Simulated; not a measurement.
# SnIr2, r2SCAN: a self-consistent calculation at fixed positions

Program: an electronic-structure code (development build), plane waves with its own PAW datasets. The cell is a known structure type with other elements put in, then strained and with its atoms displaced. It was generated, and needn't be a real material.

## Input

Lengths are in Å, energies in eV and positions fractional. Keys for the starting density, mixing and convergence are left out.

```yaml
crystal:
  lattice:
    - [1.718658, 2.986152, -0.046332]
    - [-1.650275, 2.946671, 0.081266]
    - [-0.205476, 0.032479, 5.659287]
  atoms:
    - { symbol: Sn, position: [0.03838, 0.024134, 0.008474] }
    - { symbol: Ir, position: [0.355264, 0.30041, 0.2408] }
    - { symbol: Ir, position: [0.6704, 0.683912, 0.755856] }
kpoints:
  mp_grid: { grid: [6, 6, 3], shift: [0.0, 0.0, 0.0] }
magnetization:
  spin_polarized: false
scf:
  occupations: { method: fermi_dirac, width: 0.0325 }
  lower_state_search: "off"
hamiltonian:
  pseudopotentials: { kind: paw }
  xc: r2scan
basis:
  ecutwfc: 500
```

## Result

- Free energy: -29930.0269 eV per cell, -9976.6756 eV per atom (its zero depends on the PAW datasets)
- Energy extrapolated to zero smearing: -29930.0218 eV per cell
- Valence electrons: 48
- k-points at the start of the run: 56
- Spin: not polarised

Electrons near each atom are the smooth valence density's integral over a sphere (radii in Å: Sn 1.40, Ir 1.40). The spheres may overlap, only waves up to 11 Å⁻¹ are summed, and the values aren't ionic charges.

| Atom | Electrons |
|---|---|
| Sn 1 | 13.59 |
| Ir 2 | 16.30 |
| Ir 3 | 16.13 |

Long-wave Fourier components of the smooth valence density, as its integral over the cell times exp(-iG·r), in electrons:

| h k l | d, Å | Re | Im |
|---|---|---|---|
| 0 0 1 | 5.647 | 13.1 | -0.61 |
| 1 1 0 | 2.966 | -4.09 | -2.75 |
| 1 0 0 | 2.955 | -2.92 | -1.09 |
| 0 1 0 | 2.895 | 0.91 | -1.57 |
| 0 0 2 | 2.824 | -11.0 | -1.23 |
| 1 0 -1 | 2.684 | 21.5 | -2.70 |
| 0 1 1 | 2.653 | -9.58 | -2.51 |
| 1 1 1 | 2.640 | 20.1 | -3.40 |
| 1 1 -1 | 2.612 | -7.77 | -1.82 |
| 1 0 1 | 2.557 | -7.84 | -1.03 |
| 0 1 -1 | 2.506 | 21.7 | -0.10 |
| 1 0 -2 | 2.104 | 13.5 | -1.53 |
| 0 1 2 | 2.096 | 8.55 | -1.19 |
| 1 1 2 | 2.058 | 12.9 | -2.65 |

This state isn't known to be the ground state.
